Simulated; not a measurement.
# K2O2Hg, PBE0: a self-consistent calculation at fixed positions

Program: an electronic-structure code (development build), plane waves with its own PAW datasets. The cell is a known structure type with other elements put in, at an estimated volume. It was generated, and needn't be a real material.

## Input

Lengths are in Å, energies in eV and positions fractional. Keys for the starting density, mixing and convergence are left out.

```yaml
crystal:
  lattice:
    - [0.0, 3.772997, 0.0]
    - [3.772997, 0.0, 0.0]
    - [1.886499, 1.886499, -7.35143]
  atoms:
    - { symbol: K, position: [0.325, 0.325, 0.35] }
    - { symbol: K, position: [0.675, 0.675, 0.65] }
    - { symbol: O, position: [0.148, 0.148, 0.704] }
    - { symbol: O, position: [0.852, 0.852, 0.296] }
    - { symbol: Hg, position: [0.0, 0.0, 0.0] }
kpoints:
  mp_grid: { grid: [3, 3, 2], shift: [0, 0, 0] }
magnetization:
  spin_polarized: false
scf:
  occupations: { method: fermi_dirac, width: 0.0249 }
hamiltonian:
  pseudopotentials: { kind: paw }
  xc: pbe0
basis:
  ecutwfc: 420
```

## Result

The hybrid ran on the mesh above. Its free energy and density were then corrected to a 5×5×3 mesh, by adding the change that a PBE run showed between the two meshes.

- Free energy: -18025.5648 eV per cell, -3605.1130 eV per atom (its zero depends on the PAW datasets)
- Valence electrons: 50
- k-points at the start of the run: 8
- Spin: not polarised

Electrons near each atom are the smooth valence density's integral over a sphere (radii in Å: K 1.40, O 0.95, Hg 1.40). The spheres may overlap, only waves up to 11 Å⁻¹ are summed, and the values aren't ionic charges.

| Atom | Electrons |
|---|---|
| K 1 | 7.91 |
| K 2 | 7.91 |
| O 3 | 5.54 |
| O 4 | 5.54 |
| Hg 5 | 18.52 |

Long-wave Fourier components of the smooth valence density, as its integral over the cell times exp(-iG·r), in electrons:

| h k l | d, Å | Re | Im |
|---|---|---|---|
| 0 0 1 | 7.351 | 5.47 | 0.00 |
| 0 0 2 | 3.676 | 1.84 | 0.00 |
| 0 1 0 | 3.655 | 15.1 | 0.00 |
| 1 0 0 | 3.655 | 15.1 | 0.00 |
| 0 1 1 | 3.655 | 15.1 | 0.00 |
| 1 0 1 | 3.655 | 15.1 | 0.00 |
| 0 1 2 | 2.990 | 13.9 | 0.00 |
| 0 1 -1 | 2.990 | 13.9 | 0.00 |
| 1 0 2 | 2.990 | 13.9 | 0.00 |
| 1 0 -1 | 2.990 | 13.9 | 0.00 |
| 1 1 1 | 2.668 | 28.4 | 0.00 |
| 1 -1 0 | 2.668 | 28.4 | 0.00 |
| 1 1 2 | 2.508 | 3.34 | 0.00 |
| 1 1 0 | 2.508 | 3.34 | 0.00 |

This state isn't known to be the ground state.
